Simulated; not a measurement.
# Gd2Se2, r2SCAN: a self-consistent calculation at fixed positions

Program: an electronic-structure code (development build), plane waves with its own PAW datasets. The cell is a slab in vacuum. It was generated, and needn't be a real material.

## Input

Lengths are in Å, energies in eV and positions fractional. Keys for the starting density, mixing and convergence are left out.

```yaml
crystal:
  lattice:
    - [4.11309, 0.0, 0.0]
    - [2.065366, 3.513321, 0.0]
    - [0.0, 0.0, 14.750382]
  atoms:
    - { symbol: Gd, position: [0.125507, 0.039426, 0.062691] }
    - { symbol: Gd, position: [0.390442, 0.466092, 0.285703] }
    - { symbol: Se, position: [0.763884, 0.784828, 0.169664] }
    - { symbol: Se, position: [0.04232, 0.094779, 0.40777] }
kpoints:
  mp_grid: { grid: [5, 5, 1], shift: [0.5, 0.5, 0.0] }
magnetization:
  spin_polarized: false
scf:
  occupations: { method: gaussian, width: 0.132 }
  lower_state_search: standard
hamiltonian:
  pseudopotentials: { kind: paw }
  xc: r2scan
basis:
  ecutwfc: 500
```

## Result

- Free energy: -29638.3680 eV per cell, -7409.5920 eV per atom (its zero depends on the PAW datasets)
- Energy extrapolated to zero smearing: -29638.3473 eV per cell
- Valence electrons: 68
- k-points at the start of the run: 13
- Spin: not polarised

Electrons near each atom are the smooth valence density's integral over a sphere (radii in Å: Gd 1.40, Se 1.40). The spheres may overlap, only waves up to 11 Å⁻¹ are summed, and the values aren't ionic charges.

| Atom | Electrons |
|---|---|
| Gd 1 | 15.90 |
| Gd 2 | 15.81 |
| Se 3 | 15.31 |
| Se 4 | 14.94 |

Long-wave Fourier components of the smooth valence density, as its integral over the cell times exp(-iG·r), in electrons:

| h k l | d, Å | Re | Im |
|---|---|---|---|
| 0 0 1 | 14.750 | 6.52 | -46.1 |
| 0 0 2 | 7.375 | -5.09 | -3.39 |
| 0 0 3 | 4.917 | 2.77 | -15.0 |
| 0 0 4 | 3.688 | -6.28 | -1.94 |
| 1 1 0 | 3.554 | 9.83 | -6.40 |
| 1 0 0 | 3.546 | 11.9 | -7.15 |
| 0 1 0 | 3.513 | 12.4 | -0.38 |
| 1 1 1 | 3.455 | -4.82 | -5.80 |
| 1 1 -1 | 3.455 | -11.3 | 1.70 |
| 1 0 1 | 3.448 | -1.26 | 0.71 |
| 1 0 -1 | 3.448 | 2.36 | 3.92 |
| 0 1 1 | 3.418 | 9.00 | 8.08 |
| 0 1 -1 | 3.418 | 3.03 | 9.97 |
| 1 1 2 | 3.201 | 6.72 | -4.88 |

This state isn't known to be the ground state.
